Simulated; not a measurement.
# LaSi2Co2, r2SCAN: a self-consistent calculation at fixed positions

Program: an electronic-structure code (development build), plane waves with its own PAW datasets. The cell matches entry 1521864 of the Crystallography Open Database, at 1.016 times its volume per atom.

## Input

Lengths are in Å, energies in eV and positions fractional. Keys for the starting density, mixing and convergence are left out.

```yaml
crystal:
  lattice:
    - [-2.01961932, 2.01961932, 5.06664081]
    - [2.01961932, -2.01961932, 5.06664081]
    - [2.01961932, 2.01961932, -5.06664081]
  atoms:
    - { symbol: La, position: [0.0, 0.0, 0.0] }
    - { symbol: Si, position: [0.38, 0.38, 0.0] }
    - { symbol: Si, position: [0.62, 0.62, 0.0] }
    - { symbol: Co, position: [0.75, 0.25, 0.5] }
    - { symbol: Co, position: [0.25, 0.75, 0.5] }
kpoints:
  mp_grid: { grid: [5, 5, 6], shift: [0.5, 0.5, 0.0] }
magnetization:
  spin_polarized: false
scf:
  occupations: { method: methfessel_paxton, width: 0.0831 }
  lower_state_search: "off"
hamiltonian:
  pseudopotentials: { kind: paw }
  xc: r2scan
basis:
  ecutwfc: 500
```

## Result

- Free energy: -17808.6023 eV per cell, -3561.7205 eV per atom (its zero depends on the PAW datasets)
- Energy extrapolated to zero smearing: -17808.6022 eV per cell
- Valence electrons: 53
- k-points at the start of the run: 48
- Spin: not polarised

Electrons near each atom are the smooth valence density's integral over a sphere (radii in Å: La 1.40, Si 1.40, Co 1.39). The spheres may overlap, only waves up to 11 Å⁻¹ are summed, and the values aren't ionic charges.

| Atom | Electrons |
|---|---|
| La 1 | 8.28 |
| Si 2 | 3.64 |
| Si 3 | 3.64 |
| Co 4 | 16.75 |
| Co 5 | 16.75 |

Long-wave Fourier components of the smooth valence density, as its integral over the cell times exp(-iG·r), in electrons:

| h k l | d, Å | Re | Im |
|---|---|---|---|
| 1 1 -1 | 5.067 | -22.6 | 0.00 |
| 0 1 0 | 3.752 | 2.94 | 0.00 |
| 0 1 -1 | 3.752 | 2.94 | 0.00 |
| 1 0 0 | 3.752 | 2.94 | 0.00 |
| 1 0 -1 | 3.752 | 2.94 | 0.00 |
| 0 0 1 | 2.856 | -19.2 | 0.00 |
| 1 -1 0 | 2.856 | -19.2 | 0.00 |
| 1 2 -2 | 2.591 | 3.79 | 0.00 |
| 1 2 -1 | 2.591 | 3.79 | 0.00 |
| 2 1 -2 | 2.591 | 3.79 | 0.00 |
| 2 1 -1 | 2.591 | 3.79 | 0.00 |
| 2 2 -2 | 2.533 | 24.4 | 0.00 |
| 0 2 -1 | 2.488 | 25.3 | 0.00 |
| 1 1 0 | 2.488 | 25.3 | 0.00 |

This state isn't known to be the ground state.
